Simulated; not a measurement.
# CaMg2Sb2, LDA: a self-consistent calculation at fixed positions

Program: an electronic-structure code (development build), plane waves with its own PAW datasets. The cell is strained, with displaced atoms. It was generated, and needn't be a real material.

## Input

Lengths are in Å, energies in eV and positions fractional. Keys for the starting density, mixing and convergence are left out.

```yaml
crystal:
  lattice:
    - [4.69671, 0.000331, 0.042214]
    - [-2.348068, 4.014618, -0.016448]
    - [0.068666, 0.008751, 7.635414]
  atoms:
    - { symbol: Ca, position: [0.982777, 0.988838, 0.001507] }
    - { symbol: Mg, position: [0.306036, 0.668412, 0.61877] }
    - { symbol: Mg, position: [0.638486, 0.345678, 0.384801] }
    - { symbol: Sb, position: [0.372939, 0.670877, 0.245643] }
    - { symbol: Sb, position: [0.665213, 0.346504, 0.778255] }
kpoints:
  mp_grid: { grid: [5, 5, 3], shift: [0.0, 0.0, 0.5] }
magnetization:
  spin_polarized: false
scf:
  occupations: { method: cold, width: 0.0363 }
  lower_state_search: "off"
hamiltonian:
  pseudopotentials: { kind: paw }
  xc: lda
basis:
  ecutwfc: 420
```

## Result

- Free energy: -18250.8669 eV per cell, -3650.1734 eV per atom (its zero depends on the PAW datasets)
- Energy extrapolated to zero smearing: -18250.8669 eV per cell
- Valence electrons: 60
- k-points at the start of the run: 38
- Spin: not polarised

Electrons near each atom are the smooth valence density's integral over a sphere (radii in Å: Ca 1.40, Mg 1.40, Sb 1.40). The spheres may overlap, only waves up to 11 Å⁻¹ are summed, and the values aren't ionic charges.

| Atom | Electrons |
|---|---|
| Ca 1 | 8.41 |
| Mg 2 | 8.87 |
| Mg 3 | 8.91 |
| Sb 4 | 13.30 |
| Sb 5 | 13.26 |

Long-wave Fourier components of the smooth valence density, as the integral over the cell of the density times exp(-iG·r), in electrons:

| h k l | d, Å | Re | Im |
|---|---|---|---|
| 0 0 1 | 7.635 | -2.08 | -0.13 |
| 1 0 0 | 4.054 | -14.4 | 1.00 |
| 1 -1 0 | 4.053 | -8.28 | -0.80 |
| 0 1 0 | 4.015 | -13.1 | 1.50 |
| 0 0 2 | 3.817 | -12.5 | 2.99 |
| 1 0 1 | 3.606 | 3.49 | 6.41 |
| 1 -1 1 | 3.602 | 20.9 | -3.17 |
| 1 -1 -1 | 3.559 | 0.49 | 3.35 |
| 0 1 1 | 3.557 | 19.7 | -1.55 |
| 1 0 -1 | 3.556 | 18.0 | -0.52 |
| 0 1 -1 | 3.550 | 2.54 | -0.35 |
| 1 0 2 | 2.803 | -0.06 | -3.38 |
| 1 -1 2 | 2.799 | 25.2 | 0.43 |
| 0 1 2 | 2.770 | 27.0 | -2.77 |

This state isn't known to be the ground state.
